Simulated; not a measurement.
# Er2Sb4Ag2, PBE: a self-consistent calculation at fixed positions

Program: an electronic-structure code (development build), plane waves with its own PAW datasets. The cell is a known structure type with other elements put in, at an estimated volume. It was generated, and needn't be a real material.

## Input

Lengths are in Å, energies in eV and positions fractional. Keys for the starting density, mixing and convergence are left out.

```yaml
crystal:
  lattice:
    - [4.20485084, 0.0, 0.0]
    - [0.0, 4.20485084, 0.0]
    - [0.0, 0.0, 10.30561152]
  atoms:
    - { symbol: Er, position: [0.25, 0.25, 0.2651] }
    - { symbol: Er, position: [0.75, 0.75, 0.7349] }
    - { symbol: Sb, position: [0.25, 0.25, 0.8148] }
    - { symbol: Sb, position: [0.75, 0.75, 0.1852] }
    - { symbol: Ag, position: [0.75, 0.25, 0.0] }
    - { symbol: Ag, position: [0.25, 0.75, 0.0] }
    - { symbol: Sb, position: [0.75, 0.25, 0.5] }
    - { symbol: Sb, position: [0.25, 0.75, 0.5] }
kpoints:
  mp_grid: { grid: [4, 4, 2], shift: [0.5, 0.5, 0.5] }
magnetization:
  spin_polarized: true
scf:
  occupations: { method: fermi_dirac }
hamiltonian:
  pseudopotentials: { kind: paw }
  xc: pbe
basis:
  ecutwfc: 420
```

## Result

- Free energy: -65297.9010 eV per cell, -8162.2376 eV per atom (its zero depends on the PAW datasets)
- Energy extrapolated to zero smearing: -65297.7616 eV per cell
- Valence electrons: 142
- k-points at the start of the run: 16 (the crystal's symmetry wasn't imposed)
- Spin: collinear
- Total spin moment of the cell: about 0.0 μB

Electrons near each atom are the smooth valence density's integral over a sphere (radii in Å: Er 1.40, Sb 1.40, Ag 1.40). The spheres may overlap, only waves up to 11 Å⁻¹ are summed, and the values aren't ionic charges. The spin moments are the program's own, from other spheres that don't overlap.

| Atom | Electrons | Spin moment, μB |
|---|---|---|
| Er 1 | 19.98 | 2.55 |
| Er 2 | 19.98 | -2.55 |
| Sb 3 | 13.29 | 0.00 |
| Sb 4 | 13.29 | 0.00 |
| Ag 5 | 18.15 | 0.00 |
| Ag 6 | 18.15 | 0.00 |
| Sb 7 | 13.20 | 0.01 |
| Sb 8 | 13.20 | -0.01 |

Long-wave Fourier components of the smooth valence density, as its integral over the cell times exp(-iG·r), in electrons:

| h k l | d, Å | Re | Im |
|---|---|---|---|
| 0 0 1 | 10.306 | 15.4 | 0.00 |
| 0 0 2 | 5.153 | 3.69 | 0.00 |
| 0 1 1 | 3.893 | -13.6 | 0.00 |
| 0 1 -1 | 3.893 | 13.6 | 0.00 |
| 1 0 1 | 3.893 | -13.6 | 0.00 |
| 1 0 -1 | 3.893 | 13.6 | 0.00 |
| 0 0 3 | 3.435 | -1.72 | 0.00 |
| 0 1 2 | 3.258 | 19.6 | 0.00 |
| 0 1 -2 | 3.258 | -19.6 | 0.00 |
| 1 0 2 | 3.258 | 19.6 | 0.00 |
| 1 0 -2 | 3.258 | -19.6 | 0.00 |
| 1 1 0 | 2.973 | -3.56 | 0.00 |
| 1 -1 0 | 2.973 | 3.56 | 0.00 |
| 1 1 1 | 2.857 | 3.21 | 0.00 |

This state isn't known to be the ground state. An open f shell has many self-consistent states, and a run often ends in a higher one.
